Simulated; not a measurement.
# Au2Zr6, a composed functional: a self-consistent calculation at fixed positions

Program: an electronic-structure code (development build), plane waves with its own PAW datasets. The cell is disordered. It was generated, and needn't be a real material.

## Input

Lengths are in Å, energies in eV and positions fractional. Keys for the starting density, mixing and convergence are left out.

```yaml
crystal:
  lattice:
    - [5.700668, -1.052175, 0.060206]
    - [-0.54834, 5.644689, -0.673619]
    - [-0.452646, -0.497402, 5.710175]
  atoms:
    - { symbol: Au, position: [0.603251, 0.665774, 0.006981] }
    - { symbol: Au, position: [0.43655, 0.885175, 0.340522] }
    - { symbol: Zr, position: [0.669293, 0.100235, 0.861684] }
    - { symbol: Zr, position: [0.785752, 0.664573, 0.58315] }
    - { symbol: Zr, position: [0.4026, 0.306876, 0.23054] }
    - { symbol: Zr, position: [0.913942, 0.07377, 0.327409] }
    - { symbol: Zr, position: [0.029106, 0.578188, 0.078295] }
    - { symbol: Zr, position: [0.266377, 0.601881, 0.645485] }
kpoints:
  mp_grid: { grid: [3, 4, 3], shift: [0.5, 0.0, 0.5] }
magnetization:
  spin_polarized: false
scf:
  occupations: { method: fermi_dirac, width: 0.0103 }
  lower_state_search: "off"
hamiltonian:
  pseudopotentials: { kind: paw }
  xc:
    exchange: { pbe: { weight: 1.0, kappa: 0.796, mu: 0.2266 } }
    correlation: lda
basis:
  ecutwfc: 420
```

## Result

- Free energy: -51899.3485 eV per cell, -6487.4186 eV per atom (its zero depends on the PAW datasets)
- Energy extrapolated to zero smearing: -51899.3471 eV per cell
- Valence electrons: 110
- k-points at the start of the run: 19
- Spin: not polarised

Electrons near each atom are the smooth valence density's integral over a sphere (radii in Å: Au 1.40, Zr 1.40). The spheres may overlap, only waves up to 11 Å⁻¹ are summed, and the values aren't ionic charges.

| Atom | Electrons |
|---|---|
| Au 1 | 18.42 |
| Au 2 | 18.29 |
| Zr 3 | 10.18 |
| Zr 4 | 10.26 |
| Zr 5 | 10.30 |
| Zr 6 | 10.18 |
| Zr 7 | 10.21 |
| Zr 8 | 10.32 |

Long-wave Fourier components of the smooth valence density, as its integral over the cell times exp(-iG·r), in electrons:

| h k l | d, Å | Re | Im |
|---|---|---|---|
| 0 0 1 | 5.604 | 4.64 | -17.3 |
| 1 0 0 | 5.539 | -21.8 | 9.37 |
| 0 1 0 | 5.359 | -3.98 | 24.2 |
| 1 -1 0 | 4.574 | -2.81 | 15.6 |
| 0 1 -1 | 4.379 | -7.56 | 11.0 |
| 1 0 -1 | 4.179 | 4.08 | 5.00 |
| 1 0 1 | 3.737 | -13.0 | 15.8 |
| 1 -1 1 | 3.719 | 5.01 | -1.13 |
| 0 1 1 | 3.510 | -13.6 | -10.4 |
| 1 -1 -1 | 3.391 | 6.23 | 0.87 |
| 1 1 0 | 3.390 | -8.47 | -3.50 |
| 1 1 -1 | 3.208 | 5.97 | -3.29 |
| 2 -1 0 | 2.817 | -0.62 | 8.22 |
| 0 0 2 | 2.802 | 1.41 | 3.04 |

This state isn't known to be the ground state.
